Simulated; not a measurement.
# SrB5, PBE0: a self-consistent calculation at fixed positions

Program: an electronic-structure code (development build), plane waves with its own PAW datasets. The cell is a crystal's, with a point defect. It was generated, and needn't be a real material.

## Input

Lengths are in Å, energies in eV and positions fractional. Keys for the starting density, mixing and convergence are left out.

```yaml
crystal:
  lattice:
    - [4.158668, -0.123265, 0.009319]
    - [-0.123265, 4.338708, 0.123848]
    - [0.009319, 0.123848, 4.069741]
  atoms:
    - { symbol: Sr, position: [0.011535, 0.9643, 0.004259] }
    - { symbol: B, position: [0.489445, 0.513997, 0.776904] }
    - { symbol: B, position: [0.14102, 0.500533, 0.485925] }
    - { symbol: B, position: [0.75613, 0.508654, 0.508559] }
    - { symbol: B, position: [0.520124, 0.174777, 0.516437] }
    - { symbol: B, position: [0.47247, 0.798876, 0.528889] }
kpoints:
  mp_grid: { grid: [3, 3, 3], shift: [0, 0, 0] }
magnetization:
  spin_polarized: false
scf:
  occupations: { method: fermi_dirac }
hamiltonian:
  pseudopotentials: { kind: paw }
  xc: pbe0
basis:
  ecutwfc: 420
```

## Result

The hybrid ran on the mesh above. Its free energy and density were then corrected to a 4×4×5 mesh, by adding the change that a PBE run showed between the two meshes.

- Free energy: -4324.9402 eV per cell, -720.8234 eV per atom (its zero depends on the PAW datasets)
- Valence electrons: 25
- k-points at the start of the run: 14
- Spin: not polarised

Electrons near each atom are the smooth valence density's integral over a sphere (radii in Å: Sr 1.40, B 1.15). The spheres may overlap, only waves up to 11 Å⁻¹ are summed, and the values aren't ionic charges.

| Atom | Electrons |
|---|---|
| Sr 1 | 8.08 |
| B 2 | 3.36 |
| B 3 | 3.00 |
| B 4 | 3.61 |
| B 5 | 3.09 |
| B 6 | 3.51 |

Long-wave Fourier components of the smooth valence density, as its integral over the cell times exp(-iG·r), in electrons:

| h k l | d, Å | Re | Im |
|---|---|---|---|
| 0 1 0 | 4.327 | 1.74 | 1.95 |
| 1 0 0 | 4.153 | 1.68 | -0.20 |
| 0 0 1 | 4.064 | -1.34 | 2.31 |
| 1 -1 0 | 3.088 | 3.46 | -1.45 |
| 0 1 1 | 3.054 | 5.90 | -0.49 |
| 1 0 1 | 2.915 | 5.89 | -2.57 |
| 1 1 0 | 2.913 | 4.11 | 0.10 |
| 1 0 -1 | 2.895 | 5.94 | 1.20 |
| 0 1 -1 | 2.879 | 5.90 | 2.01 |
| 1 -1 -1 | 2.504 | 5.47 | -1.56 |
| 1 1 1 | 2.420 | 4.92 | 1.57 |
| 1 -1 1 | 2.416 | 4.80 | -0.04 |
| 1 1 -1 | 2.319 | 3.90 | 0.25 |
| 0 2 0 | 2.164 | 3.51 | 0.86 |

This state isn't known to be the ground state.
